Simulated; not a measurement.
# Be2B, PBE: a self-consistent calculation at fixed positions

Program: an electronic-structure code (development build), plane waves with its own PAW datasets. The cell is strained, with displaced atoms. It was generated, and needn't be a real material.

## Input

Lengths are in Å, energies in eV and positions fractional. Keys for the starting density, mixing and convergence are left out.

```yaml
crystal:
  lattice:
    - [-0.000351, 2.382323, 2.381935]
    - [2.381076, 8.0e-05, 2.381504]
    - [2.381165, 2.381981, -1.0e-05]
  atoms:
    - { symbol: Be, position: [0.228168, 0.199043, 0.296712] }
    - { symbol: Be, position: [0.742823, 0.76209, 0.761681] }
    - { symbol: B, position: [0.977857, 0.999808, 0.080506] }
kpoints:
  mp_grid: { grid: [6, 7, 6], shift: [0.0, 0.0, 0.0] }
magnetization:
  spin_polarized: false
scf:
  occupations: { method: fermi_dirac }
  lower_state_search: "off"
hamiltonian:
  pseudopotentials: { kind: paw }
  xc: pbe
basis:
  ecutwfc: 420
```

## Result

- Free energy: -340.9220 eV per cell, -113.6407 eV per atom (its zero depends on the PAW datasets)
- Energy extrapolated to zero smearing: -340.9101 eV per cell
- Valence electrons: 7
- k-points at the start of the run: 128
- Spin: not polarised

Electrons near each atom are the smooth valence density's integral over a sphere (radii in Å: Be 1.31, B 1.15). The spheres may overlap, only waves up to 11 Å⁻¹ are summed, and the values aren't ionic charges.

| Atom | Electrons |
|---|---|
| Be 1 | 2.32 |
| Be 2 | 2.30 |
| B 3 | 2.94 |

Long-wave Fourier components of the smooth valence density, as its integral over the cell times exp(-iG·r), in electrons:

| h k l | d, Å | Re | Im |
|---|---|---|---|
| 1 0 0 | 2.751 | 1.27 | 0.18 |
| 0 0 1 | 2.750 | 0.92 | -0.61 |
| 1 1 1 | 2.750 | 0.97 | -0.49 |
| 0 1 0 | 2.750 | 1.47 | 0.01 |
| 1 0 1 | 2.382 | 0.32 | -0.33 |
| 1 1 0 | 2.382 | 0.42 | 0.01 |
| 0 1 1 | 2.381 | 0.27 | -0.47 |
| 2 1 1 | 1.684 | 0.02 | -0.06 |
| 1 -1 0 | 1.684 | 0.16 | 0.03 |
| 1 0 -1 | 1.684 | 0.01 | 0.07 |
| 0 1 -1 | 1.684 | 0.06 | 0.08 |
| 1 1 2 | 1.684 | -0.07 | -0.06 |
| 1 2 1 | 1.684 | 0.07 | -0.09 |
| 2 0 1 | 1.437 | -0.03 | -0.04 |

This state isn't known to be the ground state.
